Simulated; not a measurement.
# Hf2, r2SCAN: a self-consistent calculation at fixed positions

Program: an electronic-structure code (development build), plane waves with its own PAW datasets. The cell is a known structure type with other elements put in, at an estimated volume. It was generated, and needn't be a real material.

## Input

Lengths are in Å, energies in eV and positions fractional. Keys for the starting density, mixing and convergence are left out.

```yaml
crystal:
  lattice:
    - [1.632985, 2.828413, 0.0]
    - [-1.632985, 2.828413, 0.0]
    - [0.0, 0.0, 5.127652]
  atoms:
    - { symbol: Hf, position: [0.33333, 0.33334, 0.25] }
    - { symbol: Hf, position: [0.66666, 0.66667, 0.75] }
kpoints:
  mp_grid: { grid: [6, 6, 4], shift: [0.0, 0.0, 0.0] }
magnetization:
  spin_polarized: false
scf:
  occupations: { method: tetrahedron }
  lower_state_search: "off"
hamiltonian:
  pseudopotentials: { kind: paw }
  xc: r2scan
basis:
  ecutwfc: 500
```

## Result

- Free energy: -31466.0549 eV per cell, -15733.0275 eV per atom (its zero depends on the PAW datasets)
- Valence electrons: 52
- k-points at the start of the run: 21
- Spin: not polarised

Electrons near each atom are the smooth valence density's integral over a sphere (radii in Å: Hf 1.40). The spheres may overlap, only waves up to 11 Å⁻¹ are summed, and the values aren't ionic charges.

| Atom | Electrons |
|---|---|
| Hf 1 | 23.89 |
| Hf 2 | 23.89 |

Long-wave Fourier components of the smooth valence density, as its integral over the cell times exp(-iG·r), in electrons:

| h k l | d, Å | Re | Im |
|---|---|---|---|
| 0 1 0 | 2.828 | -16.7 | 0.00 |
| 1 0 0 | 2.828 | -16.7 | 0.00 |
| 1 1 0 | 2.828 | -16.7 | 0.00 |
| 0 0 2 | 2.564 | -30.9 | 0.00 |
| 0 1 1 | 2.477 | -25.9 | 0.00 |
| 0 1 -1 | 2.477 | 25.9 | 0.00 |
| 1 0 1 | 2.477 | -25.9 | 0.00 |
| 1 0 -1 | 2.477 | 25.9 | 0.00 |
| 1 1 1 | 2.477 | 25.9 | 0.00 |
| 1 1 -1 | 2.477 | -25.9 | 0.00 |
| 0 1 2 | 1.900 | 11.6 | 0.00 |
| 0 1 -2 | 1.900 | 11.6 | 0.00 |
| 1 0 2 | 1.900 | 11.6 | 0.00 |
| 1 0 -2 | 1.900 | 11.6 | 0.00 |

This state isn't known to be the ground state.
